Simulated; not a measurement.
# F6Cs2Cu, PBE: a self-consistent calculation at fixed positions

Program: an electronic-structure code (development build), plane waves with its own PAW datasets. The cell is disordered. It was generated, and needn't be a real material.

## Input

Lengths are in Å, energies in eV and positions fractional. Keys for the starting density, mixing and convergence are left out.

```yaml
crystal:
  lattice:
    - [5.502575, 0.204155, -0.348426]
    - [-0.206351, 5.557023, -0.795038]
    - [-0.446202, 0.249517, 6.034459]
  atoms:
    - { symbol: F, position: [0.738222, 0.338436, 0.136719] }
    - { symbol: F, position: [0.463323, 0.88207, 0.659316] }
    - { symbol: F, position: [0.07916, 0.21399, 0.494371] }
    - { symbol: F, position: [0.879163, 0.985271, 0.007648] }
    - { symbol: F, position: [0.13996, 0.381424, 0.958371] }
    - { symbol: F, position: [0.768618, 0.575677, 0.975992] }
    - { symbol: Cs, position: [0.399278, 0.904404, 0.133458] }
    - { symbol: Cs, position: [0.951856, 0.725534, 0.578158] }
    - { symbol: Cu, position: [0.436071, 0.418631, 0.44996] }
kpoints:
  mp_grid: { grid: [4, 3, 3], shift: [0.5, 0.5, 0.5] }
magnetization:
  spin_polarized: false
scf:
  occupations: { method: fermi_dirac }
  lower_state_search: "off"
hamiltonian:
  pseudopotentials: { kind: paw }
  xc: pbe
basis:
  ecutwfc: 420
```

## Result

- Free energy: -22809.2070 eV per cell, -2534.3563 eV per atom (its zero depends on the PAW datasets)
- Energy extrapolated to zero smearing: -22809.0157 eV per cell
- Valence electrons: 79
- k-points at the start of the run: 18
- Spin: not polarised

Electrons near each atom are the smooth valence density's integral over a sphere (radii in Å: F 0.96, Cs 1.40, Cu 1.40). The spheres may overlap, only waves up to 11 Å⁻¹ are summed, and the values aren't ionic charges.

| Atom | Electrons |
|---|---|
| F 1 | 6.44 |
| F 2 | 6.58 |
| F 3 | 6.54 |
| F 4 | 6.48 |
| F 5 | 6.47 |
| F 6 | 6.43 |
| Cs 7 | 6.69 |
| Cs 8 | 6.70 |
| Cu 9 | 17.68 |

Long-wave Fourier components of the smooth valence density, as its integral over the cell times exp(-iG·r), in electrons:

| h k l | d, Å | Re | Im |
|---|---|---|---|
| 0 0 1 | 5.972 | -4.28 | -4.26 |
| 0 1 0 | 5.590 | -11.8 | -7.07 |
| 1 0 0 | 5.467 | -6.15 | -0.88 |
| 1 0 -1 | 4.334 | 12.4 | 10.4 |
| 0 1 -1 | 4.295 | 17.0 | -0.26 |
| 1 -1 0 | 3.917 | 13.0 | 2.07 |
| 1 1 0 | 3.900 | 0.90 | -1.06 |
| 0 1 1 | 3.897 | -2.61 | 9.86 |
| 1 0 1 | 3.787 | 15.6 | 21.0 |
| 1 1 -1 | 3.542 | -8.36 | 1.50 |
| 1 -1 -1 | 3.319 | -10.1 | 3.02 |
| 1 -1 1 | 3.234 | -18.4 | -2.19 |
| 1 1 1 | 3.045 | -3.67 | -19.5 |
| 0 0 2 | 2.986 | 30.5 | -2.97 |

This state isn't known to be the ground state.
